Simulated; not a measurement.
# Ni3O6Ag6, a composed functional: a self-consistent calculation at fixed positions

Program: an electronic-structure code (development build), plane waves with its own PAW datasets. The cell is a slab in vacuum. It was generated, and needn't be a real material.

## Input

Lengths are in Å, energies in eV and positions fractional. Keys for the starting density, mixing and convergence are left out.

```yaml
crystal:
  lattice:
    - [2.883785, 0.0, 0.0]
    - [-1.308159, 7.860186, 0.0]
    - [0.0, 0.0, 23.77932587]
  atoms:
    - { symbol: Ni, position: [0.759475, 0.055383, 0.39550082] }
    - { symbol: Ni, position: [0.240947, 0.044569, 0.50002857] }
    - { symbol: Ni, position: [0.816089, 0.115477, 0.60762304] }
    - { symbol: O, position: [0.195713, 0.933933, 0.43565729] }
    - { symbol: O, position: [0.796426, 0.960333, 0.54456424] }
    - { symbol: O, position: [0.312449, 0.994219, 0.64254664] }
    - { symbol: O, position: [0.257673, 0.113427, 0.35745336] }
    - { symbol: O, position: [0.876952, 0.20194, 0.46075647] }
    - { symbol: O, position: [0.355377, 0.21467, 0.5622789] }
    - { symbol: Ag, position: [0.077926, 0.67348, 0.37175421] }
    - { symbol: Ag, position: [0.598653, 0.691342, 0.47506414] }
    - { symbol: Ag, position: [0.246793, 0.739087, 0.57953645] }
    - { symbol: Ag, position: [0.450224, 0.400094, 0.41493731] }
    - { symbol: Ag, position: [0.979601, 0.420789, 0.52518233] }
    - { symbol: Ag, position: [0.562733, 0.468039, 0.62614617] }
kpoints:
  mp_grid: { grid: [6, 3, 1], shift: [0.0, 0.0, 0.0] }
magnetization:
  spin_polarized: false
scf:
  occupations: { method: methfessel_paxton, width: 0.021 }
  lower_state_search: "off"
hamiltonian:
  pseudopotentials: { kind: paw }
  xc: { exchange: rpw86, correlation: pbe }
efield:
  axis: 3
  dipole_correction: true
basis:
  ecutwfc: 420
```

## Result

- Free energy: -66846.7686 eV per cell, -4456.4512 eV per atom (its zero depends on the PAW datasets)
- Energy extrapolated to zero smearing: -66846.7686 eV per cell
- Valence electrons: 204
- k-points at the start of the run: 10
- Spin: not polarised

Electrons near each atom are the smooth valence density's integral over a sphere (radii in Å: Ni 1.38, O 0.95, Ag 1.40). The spheres may overlap, only waves up to 11 Å⁻¹ are summed, and the values aren't ionic charges.

| Atom | Electrons |
|---|---|
| Ni 1 | 18.87 |
| Ni 2 | 18.87 |
| Ni 3 | 18.30 |
| O 4 | 5.71 |
| O 5 | 5.71 |
| O 6 | 5.51 |
| O 7 | 5.65 |
| O 8 | 5.62 |
| O 9 | 5.66 |
| Ag 10 | 17.98 |
| Ag 11 | 18.09 |
| Ag 12 | 18.04 |
| Ag 13 | 18.04 |
| Ag 14 | 18.15 |
| Ag 15 | 18.00 |

Long-wave Fourier components of the smooth valence density, as the integral over the cell of the density times exp(-iG·r), in electrons:

| h k l | d, Å | Re | Im |
|---|---|---|---|
| 0 0 1 | 23.779 | -172 | -0.30 |
| 0 0 2 | 11.890 | 94.5 | 0.18 |
| 0 0 3 | 7.926 | -11.0 | 0.46 |
| 0 1 0 | 7.860 | 6.12 | -5.28 |
| 0 1 1 | 7.463 | 0.12 | 2.19 |
| 0 1 -1 | 7.463 | -11.1 | 6.73 |
| 0 1 2 | 6.557 | -2.69 | 0.62 |
| 0 1 -2 | 6.557 | 10.4 | -5.02 |
| 0 0 4 | 5.945 | -40.1 | -1.32 |
| 0 1 3 | 5.581 | -0.12 | -2.08 |
| 0 1 -3 | 5.581 | -3.88 | 0.28 |
| 0 0 5 | 4.756 | 44.6 | 1.98 |
| 0 1 4 | 4.741 | 5.35 | 2.33 |
| 0 1 -4 | 4.741 | -4.50 | 5.30 |

This state isn't known to be the ground state. Spin polarisation was switched off, and a magnetic state may lie much lower.
